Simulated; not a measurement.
# Pd5Co5O10, PBE +U: a self-consistent calculation at fixed positions

Program: an electronic-structure code (development build), plane waves with its own PAW datasets. The cell is a slab in vacuum. It was generated, and needn't be a real material.

## Input

Lengths are in Å, energies in eV and positions fractional. Keys for the starting density, mixing and convergence are left out.

```yaml
crystal:
  lattice:
    - [2.89769, 0.0, 0.0]
    - [1.34515, 2.435335, 0.0]
    - [0.0, 0.0, 41.553904]
  atoms:
    - { symbol: Pd, position: [0.922091, 0.978708, 0.025111], spin: 1.0 }
    - { symbol: Pd, position: [0.647969, 0.551958, 0.167169], spin: 1.0 }
    - { symbol: Pd, position: [0.340063, 0.19672, 0.308734], spin: 1.0 }
    - { symbol: Pd, position: [0.039524, 0.893717, 0.451124], spin: 1.0 }
    - { symbol: Pd, position: [0.724124, 0.51838, 0.594206], spin: 1.0 }
    - { symbol: Co, position: [0.234413, 0.27795, 0.095586], spin: 3.0 }
    - { symbol: Co, position: [0.003664, 0.920936, 0.238689], spin: 3.0 }
    - { symbol: Co, position: [0.761987, 0.539722, 0.375884], spin: 3.0 }
    - { symbol: Co, position: [0.402727, 0.142908, 0.519974], spin: 3.0 }
    - { symbol: Co, position: [0.139646, 0.755652, 0.665886], spin: 3.0 }
    - { symbol: O, position: [0.985793, 0.924087, 0.069592] }
    - { symbol: O, position: [0.684037, 0.567935, 0.211311] }
    - { symbol: O, position: [0.356597, 0.218452, 0.355194] }
    - { symbol: O, position: [0.054364, 0.808441, 0.496052] }
    - { symbol: O, position: [0.80238, 0.44713, 0.638895] }
    - { symbol: O, position: [0.682222, 0.512714, 0.118436] }
    - { symbol: O, position: [0.369235, 0.190869, 0.262101] }
    - { symbol: O, position: [0.061492, 0.852837, 0.403977] }
    - { symbol: O, position: [0.750164, 0.481324, 0.545626] }
    - { symbol: O, position: [0.438356, 0.165013, 0.689411] }
kpoints:
  mp_grid: { grid: [7, 7, 1], shift: [0.0, 0.5, 0.0] }
magnetization:
  spin_polarized: true
scf:
  occupations: { method: fermi_dirac, width: 0.0861 }
hamiltonian:
  pseudopotentials: { kind: paw }
  xc: pbe
  hubbard:
    sites: [{ species: Co, l: d, u_eff: 2.38 }]
    projectors: all-electron-ortho-atomic
basis:
  ecutwfc: 420
```

## Result

- Free energy: -66149.8609 eV per cell, -3307.4930 eV per atom (its zero depends on the PAW datasets)
- Energy extrapolated to zero smearing: -66149.7791 eV per cell
- Valence electrons: 235
- k-points at the start of the run: 25
- Spin: collinear

Electrons near each atom are the smooth valence density's integral over a sphere (radii in Å: Pd 1.40, Co 1.39, O 0.95). The spheres may overlap, only waves up to 11 Å⁻¹ are summed, and the values aren't ionic charges. The spin moments are the program's own, from other spheres that don't overlap.

| Atom | Electrons | Spin moment, μB |
|---|---|---|
| Pd 1 | 17.40 | 0.20 |
| Pd 2 | 17.61 | 0.00 |
| Pd 3 | 17.59 | 0.00 |
| Pd 4 | 17.60 | 0.00 |
| Pd 5 | 17.53 | -0.02 |
| Co 6 | 18.04 | 0.13 |
| Co 7 | 17.58 | 0.00 |
| Co 8 | 17.90 | 0.00 |
| Co 9 | 17.61 | 0.00 |
| Co 10 | 17.66 | -0.14 |
| O 11 | 5.77 | 0.02 |
| O 12 | 5.74 | 0.00 |
| O 13 | 5.83 | 0.00 |
| O 14 | 5.77 | 0.00 |
| O 15 | 5.73 | -0.04 |
| O 16 | 5.79 | -0.01 |
| O 17 | 5.76 | 0.00 |
| O 18 | 5.68 | 0.00 |
| O 19 | 5.68 | 0.00 |
| O 20 | 5.60 | -0.09 |

Long-wave Fourier components of the smooth valence density, as its integral over the cell times exp(-iG·r), in electrons:

| h k l | d, Å | Re | Im |
|---|---|---|---|
| 0 0 1 | 41.554 | -49.7 | -67.0 |
| 0 0 2 | 20.777 | 13.0 | -49.2 |
| 0 0 3 | 13.851 | 15.0 | -6.17 |
| 0 0 4 | 10.389 | -10.7 | -7.51 |
| 0 0 5 | 8.311 | -7.39 | -23.9 |
| 0 0 6 | 6.926 | 12.7 | -15.3 |
| 0 0 7 | 5.936 | -17.4 | 16.0 |
| 0 0 8 | 5.194 | 6.84 | -10.4 |
| 0 0 9 | 4.617 | 12.0 | -12.1 |
| 0 0 10 | 4.155 | 5.57 | 4.45 |
| 0 0 11 | 3.778 | -1.57 | -7.23 |
| 0 0 12 | 3.463 | 16.3 | -28.1 |
| 0 0 13 | 3.196 | 26.9 | 6.76 |
| 0 0 14 | 2.968 | -40.9 | -83.8 |

This state isn't known to be the ground state.
